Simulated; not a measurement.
# Ni2Y2In4, PBE: a self-consistent calculation at fixed positions

Program: an electronic-structure code (development build), plane waves with its own PAW datasets. The cell is strained, with displaced atoms. It was generated, and needn't be a real material.

## Input

Lengths are in Å, energies in eV and positions fractional. Keys for the starting density, mixing and convergence are left out.

```yaml
crystal:
  lattice:
    - [4.36767, -0.037001, 0.003468]
    - [2.228508, -5.311331, -0.03192]
    - [-0.005867, -0.047155, -7.402648]
  atoms:
    - { symbol: Ni, position: [0.817491, 0.391892, 0.741359] }
    - { symbol: Ni, position: [0.157361, 0.550338, 0.225704] }
    - { symbol: "Y", position: [0.065947, 0.875913, 0.777794] }
    - { symbol: "Y", position: [0.952733, 0.122063, 0.268634] }
    - { symbol: In, position: [0.363415, 0.294369, 0.9194] }
    - { symbol: In, position: [0.550928, 0.720965, 0.420365] }
    - { symbol: In, position: [0.646355, 0.691362, 0.040877] }
    - { symbol: In, position: [0.316861, 0.290862, 0.557871] }
kpoints:
  mp_grid: { grid: [5, 4, 3], shift: [0.5, 0.0, 0.0] }
magnetization:
  spin_polarized: false
scf:
  occupations: { method: fermi_dirac }
  lower_state_search: "off"
hamiltonian:
  pseudopotentials: { kind: paw }
  xc: pbe
basis:
  ecutwfc: 420
```

## Result

- Free energy: -41770.6034 eV per cell, -5221.3254 eV per atom (its zero depends on the PAW datasets)
- Energy extrapolated to zero smearing: -41770.5357 eV per cell
- Valence electrons: 110
- k-points at the start of the run: 31
- Spin: not polarised

Electrons near each atom are the smooth valence density's integral over a sphere (radii in Å: Ni 1.38, Y 1.40, In 1.40). The spheres may overlap, only waves up to 11 Å⁻¹ are summed, and the values aren't ionic charges.

| Atom | Electrons |
|---|---|
| Ni 1 | 17.70 |
| Ni 2 | 17.61 |
| Y 3 | 8.86 |
| Y 4 | 8.83 |
| In 5 | 11.70 |
| In 6 | 11.56 |
| In 7 | 11.65 |
| In 8 | 11.65 |

Long-wave Fourier components of the smooth valence density, as its integral over the cell times exp(-iG·r), in electrons:

| h k l | d, Å | Re | Im |
|---|---|---|---|
| 0 0 1 | 7.402 | 2.56 | 1.35 |
| 0 1 0 | 5.292 | -27.8 | -5.26 |
| 0 1 1 | 4.331 | 16.1 | 5.82 |
| 0 1 -1 | 4.279 | -22.5 | 1.77 |
| 1 1 0 | 4.061 | -6.19 | -4.35 |
| 1 0 0 | 4.013 | 3.18 | -4.88 |
| 0 0 2 | 3.701 | -17.5 | 2.43 |
| 1 1 1 | 3.566 | 10.2 | 10.2 |
| 1 1 -1 | 3.556 | -13.5 | 0.53 |
| 1 0 -1 | 3.538 | 13.9 | 3.67 |
| 1 0 1 | 3.518 | -10.6 | 1.71 |
| 0 1 2 | 3.051 | 8.54 | 12.5 |
| 0 1 -2 | 3.015 | 11.7 | -1.50 |
| 1 2 0 | 2.767 | 18.6 | -0.17 |

This state isn't known to be the ground state.
